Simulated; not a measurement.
# Ag5Ba2LaS6, r2SCAN: a self-consistent calculation at fixed positions

Program: an electronic-structure code (development build), plane waves with its own PAW datasets. The cell is a slab in vacuum. It was generated, and needn't be a real material.

## Input

Lengths are in Å, energies in eV and positions fractional. Keys for the starting density, mixing and convergence are left out.

```yaml
crystal:
  lattice:
    - [7.25226, 0.0, 0.0]
    - [-1.19169, -4.036603, 0.0]
    - [0.0, 0.0, 26.59478643]
  atoms:
    - { symbol: Ag, position: [0.054727, 0.036762, 0.33481456] }
    - { symbol: Ag, position: [0.047715, 0.067148, 0.55506725] }
    - { symbol: Ag, position: [0.046038, 0.037008, 0.44524477] }
    - { symbol: Ba, position: [0.59011, 0.333864, 0.56883569] }
    - { symbol: Ba, position: [0.515574, 0.781155, 0.31961152] }
    - { symbol: La, position: [0.107261, 0.611854, 0.65748616] }
    - { symbol: S, position: [0.347641, 0.190304, 0.39976435] }
    - { symbol: S, position: [0.745962, 0.894758, 0.48781199] }
    - { symbol: S, position: [0.393416, 0.243324, 0.68038849] }
    - { symbol: S, position: [0.845057, 0.968502, 0.63748319] }
    - { symbol: Ag, position: [0.736964, 0.390302, 0.43057043] }
    - { symbol: Ag, position: [0.350358, 0.689344, 0.46111175] }
    - { symbol: S, position: [0.83983, 0.436421, 0.33664264] }
    - { symbol: S, position: [0.256707, 0.656949, 0.5533858] }
kpoints:
  mp_grid: { grid: [3, 5, 1], shift: [0.5, 0.5, 0.0] }
magnetization:
  spin_polarized: false
scf:
  occupations: { method: fermi_dirac }
  lower_state_search: "off"
hamiltonian:
  pseudopotentials: { kind: paw }
  xc: r2scan
efield:
  axis: 3
  dipole_correction: true
  amplitude: -0.147
basis:
  ecutwfc: 500
```

## Result

- Free energy: -61662.0215 eV per cell, -4404.4301 eV per atom (its zero depends on the PAW datasets)
- Energy extrapolated to zero smearing: -61661.9670 eV per cell
- Valence electrons: 162
- k-points at the start of the run: 8
- Spin: not polarised

Electrons near each atom are the smooth valence density's integral over a sphere (radii in Å: Ag 1.40, Ba 1.40, La 1.40, S 1.32). The spheres may overlap, only waves up to 11 Å⁻¹ are summed, and the values aren't ionic charges.

| Atom | Electrons |
|---|---|
| Ag 1 | 17.99 |
| Ag 2 | 18.08 |
| Ag 3 | 18.14 |
| Ba 4 | 7.35 |
| Ba 5 | 7.33 |
| La 6 | 8.13 |
| S 7 | 5.36 |
| S 8 | 5.40 |
| S 9 | 5.21 |
| S 10 | 5.36 |
| Ag 11 | 18.02 |
| Ag 12 | 17.99 |
| S 13 | 5.31 |
| S 14 | 5.40 |

Long-wave Fourier components of the smooth valence density, as its integral over the cell times exp(-iG·r), in electrons:

| h k l | d, Å | Re | Im |
|---|---|---|---|
| 0 0 1 | 26.595 | -125 | -21.6 |
| 0 0 2 | 13.297 | 48.7 | 27.5 |
| 0 0 3 | 8.865 | 6.06 | -18.6 |
| 1 0 0 | 6.955 | 28.8 | -11.9 |
| 1 0 1 | 6.729 | -16.2 | 4.86 |
| 1 0 -1 | 6.729 | -27.2 | 12.5 |
| 0 0 4 | 6.649 | -11.5 | 9.80 |
| 1 0 2 | 6.163 | -0.56 | -1.28 |
| 1 0 -2 | 6.163 | 11.5 | -4.43 |
| 1 0 3 | 5.472 | 11.3 | 7.46 |
| 1 0 -3 | 5.472 | 5.46 | -5.08 |
| 0 0 5 | 5.319 | -5.35 | -12.0 |
| 1 0 4 | 4.806 | -11.7 | -18.2 |
| 1 0 -4 | 4.806 | -8.75 | 7.37 |

This state isn't known to be the ground state.
